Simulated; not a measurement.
# Ta4As4, PBE: a self-consistent calculation at fixed positions

Program: an electronic-structure code (development build), plane waves with its own PAW datasets. The cell is a known structure type with other elements put in, at an estimated volume. It was generated, and needn't be a real material.

## Input

Lengths are in Å, energies in eV and positions fractional. Keys for the starting density, mixing and convergence are left out.

```yaml
crystal:
  lattice:
    - [6.341005, 0.0, 0.0]
    - [0.0, 5.721239, 0.0]
    - [0.0, 0.0, 3.547843]
  atoms:
    - { symbol: Ta, position: [0.19, 0.01, 0.25] }
    - { symbol: Ta, position: [0.81, 0.99, 0.75] }
    - { symbol: Ta, position: [0.69, 0.49, 0.75] }
    - { symbol: Ta, position: [0.31, 0.51, 0.25] }
    - { symbol: As, position: [0.58, 0.2, 0.25] }
    - { symbol: As, position: [0.42, 0.8, 0.75] }
    - { symbol: As, position: [0.08, 0.3, 0.75] }
    - { symbol: As, position: [0.92, 0.7, 0.25] }
kpoints:
  mp_grid: { grid: [3, 3, 5], shift: [0.5, 0.0, 0.0] }
magnetization:
  spin_polarized: false
scf:
  occupations: { method: fermi_dirac, width: 0.0173 }
  lower_state_search: "off"
hamiltonian:
  pseudopotentials: { kind: paw }
  xc: pbe
basis:
  ecutwfc: 420
```

## Result

- Free energy: -59155.7463 eV per cell, -7394.4683 eV per atom (its zero depends on the PAW datasets)
- Energy extrapolated to zero smearing: -59155.7441 eV per cell
- Valence electrons: 112
- k-points at the start of the run: 12
- Spin: not polarised

Electrons near each atom are the smooth valence density's integral over a sphere (radii in Å: Ta 1.40, As 1.40). The spheres may overlap, only waves up to 11 Å⁻¹ are summed, and the values aren't ionic charges.

| Atom | Electrons |
|---|---|
| Ta 1 | 11.60 |
| Ta 2 | 11.60 |
| Ta 3 | 11.60 |
| Ta 4 | 11.60 |
| As 5 | 14.74 |
| As 6 | 14.74 |
| As 7 | 14.74 |
| As 8 | 14.74 |

Long-wave Fourier components of the smooth valence density, as its integral over the cell times exp(-iG·r), in electrons:

| h k l | d, Å | Re | Im |
|---|---|---|---|
| 1 1 0 | 4.248 | 0.35 | 0.00 |
| 1 -1 0 | 4.248 | 0.35 | 0.00 |
| 2 0 0 | 3.171 | 2.01 | 0.00 |
| 1 0 1 | 3.096 | -5.69 | 0.00 |
| 1 0 -1 | 3.096 | 5.69 | 0.00 |
| 0 2 0 | 2.861 | -7.17 | 0.00 |
| 2 1 0 | 2.773 | -31.6 | 0.00 |
| 2 -1 0 | 2.773 | 31.6 | 0.00 |
| 1 1 1 | 2.723 | 30.9 | 0.00 |
| 1 1 -1 | 2.723 | -30.9 | 0.00 |
| 1 -1 1 | 2.723 | -30.9 | 0.00 |
| 1 -1 -1 | 2.723 | 30.9 | 0.00 |
| 1 2 0 | 2.608 | 7.82 | 0.00 |
| 1 -2 0 | 2.608 | -7.82 | 0.00 |

This state isn't known to be the ground state.
